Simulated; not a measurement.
# Ge6La2Co2, a composed functional: a self-consistent calculation at fixed positions

Program: an electronic-structure code (development build), plane waves with its own PAW datasets. The cell is a slab in vacuum. It was generated, and needn't be a real material.

## Input

Lengths are in Å, energies in eV and positions fractional. Keys for the starting density, mixing and convergence are left out.

```yaml
crystal:
  lattice:
    - [4.523608, 0.0, 0.0]
    - [0.072443, -4.308912, 0.0]
    - [0.0, 0.0, 25.036255]
  atoms:
    - { symbol: Ge, position: [0.055506, 0.944804, 0.36821535] }
    - { symbol: Ge, position: [0.58383, 0.548926, 0.564978] }
    - { symbol: La, position: [0.56501, 0.484428, 0.33950765] }
    - { symbol: La, position: [0.0663, 0.930372, 0.53339915] }
    - { symbol: Ge, position: [0.537735, 0.928541, 0.43199894] }
    - { symbol: Ge, position: [0.013468, 0.566449, 0.6297551] }
    - { symbol: Ge, position: [0.096865, 0.429119, 0.4342989] }
    - { symbol: Ge, position: [0.562278, 0.995534, 0.62971712] }
    - { symbol: Co, position: [0.548515, 0.474434, 0.46990344] }
    - { symbol: Co, position: [0.017603, 0.008102, 0.66049235] }
kpoints:
  mp_grid: { grid: [4, 4, 1], shift: [0.5, 0.0, 0.0] }
magnetization:
  spin_polarized: false
scf:
  occupations: { method: fermi_dirac }
  lower_state_search: "off"
hamiltonian:
  pseudopotentials: { kind: paw }
  xc: { exchange: pbe, correlation: lyp }
efield:
  axis: 3
  dipole_correction: true
basis:
  ecutwfc: 420
```

## Result

- Free energy: -48512.7184 eV per cell, -4851.2718 eV per atom (its zero depends on the PAW datasets)
- Energy extrapolated to zero smearing: -48512.6264 eV per cell
- Valence electrons: 140
- k-points at the start of the run: 8
- Spin: not polarised

Electrons near each atom are the smooth valence density's integral over a sphere (radii in Å: Ge 1.40, La 1.40, Co 1.39). The spheres may overlap, only waves up to 11 Å⁻¹ are summed, and the values aren't ionic charges.

| Atom | Electrons |
|---|---|
| Ge 1 | 12.96 |
| Ge 2 | 13.19 |
| La 3 | 8.25 |
| La 4 | 8.27 |
| Ge 5 | 13.16 |
| Ge 6 | 13.36 |
| Ge 7 | 13.08 |
| Ge 8 | 13.09 |
| Co 9 | 17.04 |
| Co 10 | 16.99 |

Long-wave Fourier components of the smooth valence density, as the integral over the cell of the density times exp(-iG·r), in electrons:

| h k l | d, Å | Re | Im |
|---|---|---|---|
| 0 0 1 | 25.036 | -109 | 8.44 |
| 0 0 2 | 12.518 | 38.0 | -7.04 |
| 0 0 3 | 8.345 | 22.3 | -6.38 |
| 0 0 4 | 6.259 | -39.3 | 23.7 |
| 0 0 5 | 5.007 | 18.7 | -32.3 |
| 1 0 0 | 4.523 | 0.58 | 4.14 |
| 1 0 1 | 4.451 | 1.79 | 7.01 |
| 1 0 -1 | 4.451 | 10.5 | -14.4 |
| 0 1 0 | 4.309 | 0.44 | 11.5 |
| 1 0 2 | 4.254 | -12.3 | -7.45 |
| 1 0 -2 | 4.254 | -27.9 | 13.0 |
| 0 1 1 | 4.247 | 3.36 | 0.73 |
| 0 1 -1 | 4.247 | 9.18 | -18.5 |
| 0 0 6 | 4.173 | 7.98 | 26.1 |

This state isn't known to be the ground state. Spin polarisation was switched off, and a magnetic state may lie much lower.
